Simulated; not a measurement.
# SnLi2Au, r2SCAN: a self-consistent calculation at fixed positions

Program: an electronic-structure code (development build), plane waves with its own PAW datasets. The cell matches entry 1510220 of the Crystallography Open Database, at 1.040 times its volume per atom.

## Input

Lengths are in Å, energies in eV and positions fractional. Keys for the starting density, mixing and convergence are left out.

```yaml
crystal:
  lattice:
    - [0.0, 3.2612, 3.2612]
    - [3.2612, 0.0, 3.2612]
    - [3.2612, 3.2612, 0.0]
  atoms:
    - { symbol: Sn, position: [0.0, 0.0, 0.0] }
    - { symbol: Li, position: [0.5, 0.5, 0.5] }
    - { symbol: Li, position: [0.25, 0.25, 0.25] }
    - { symbol: Au, position: [0.75, 0.75, 0.75] }
kpoints:
  mp_grid: { grid: [5, 5, 5], shift: [0.0, 0.0, 0.0] }
magnetization:
  spin_polarized: false
scf:
  occupations: { method: methfessel_paxton, width: 0.1425 }
  lower_state_search: "off"
hamiltonian:
  pseudopotentials: { kind: paw }
  xc: r2scan
basis:
  ecutwfc: 500
```

## Result

- Free energy: -19614.6524 eV per cell, -4903.6631 eV per atom (its zero depends on the PAW datasets)
- Energy extrapolated to zero smearing: -19614.6517 eV per cell
- Valence electrons: 39
- k-points at the start of the run: 10
- Spin: not polarised

Electrons near each atom are the smooth valence density's integral over a sphere (radii in Å: Sn 1.40, Li 1.40, Au 1.40). The spheres may overlap, only waves up to 11 Å⁻¹ are summed, and the values aren't ionic charges.

| Atom | Electrons |
|---|---|
| Sn 1 | 12.32 |
| Li 2 | 2.69 |
| Li 3 | 2.69 |
| Au 4 | 17.91 |

Long-wave Fourier components of the smooth valence density, as its integral over the cell times exp(-iG·r), in electrons:

| h k l | d, Å | Re | Im |
|---|---|---|---|
| 0 0 1 | 3.766 | 7.59 | 11.8 |
| 0 1 0 | 3.766 | 7.59 | 11.8 |
| 1 0 0 | 3.766 | 7.59 | 11.8 |
| 1 1 1 | 3.766 | 7.59 | -11.8 |
| 0 1 1 | 3.261 | -3.81 | 0.00 |
| 1 0 1 | 3.261 | -3.81 | 0.00 |
| 1 1 0 | 3.261 | -3.81 | 0.00 |
| 0 1 -1 | 2.306 | 18.1 | 0.00 |
| 1 0 -1 | 2.306 | 18.1 | 0.00 |
| 1 1 2 | 2.306 | 18.1 | 0.00 |
| 1 2 1 | 2.306 | 18.1 | 0.00 |
| 1 -1 0 | 2.306 | 18.1 | 0.00 |
| 2 1 1 | 2.306 | 18.1 | 0.00 |
| 0 1 2 | 1.967 | 3.61 | -5.31 |

This state isn't known to be the ground state.
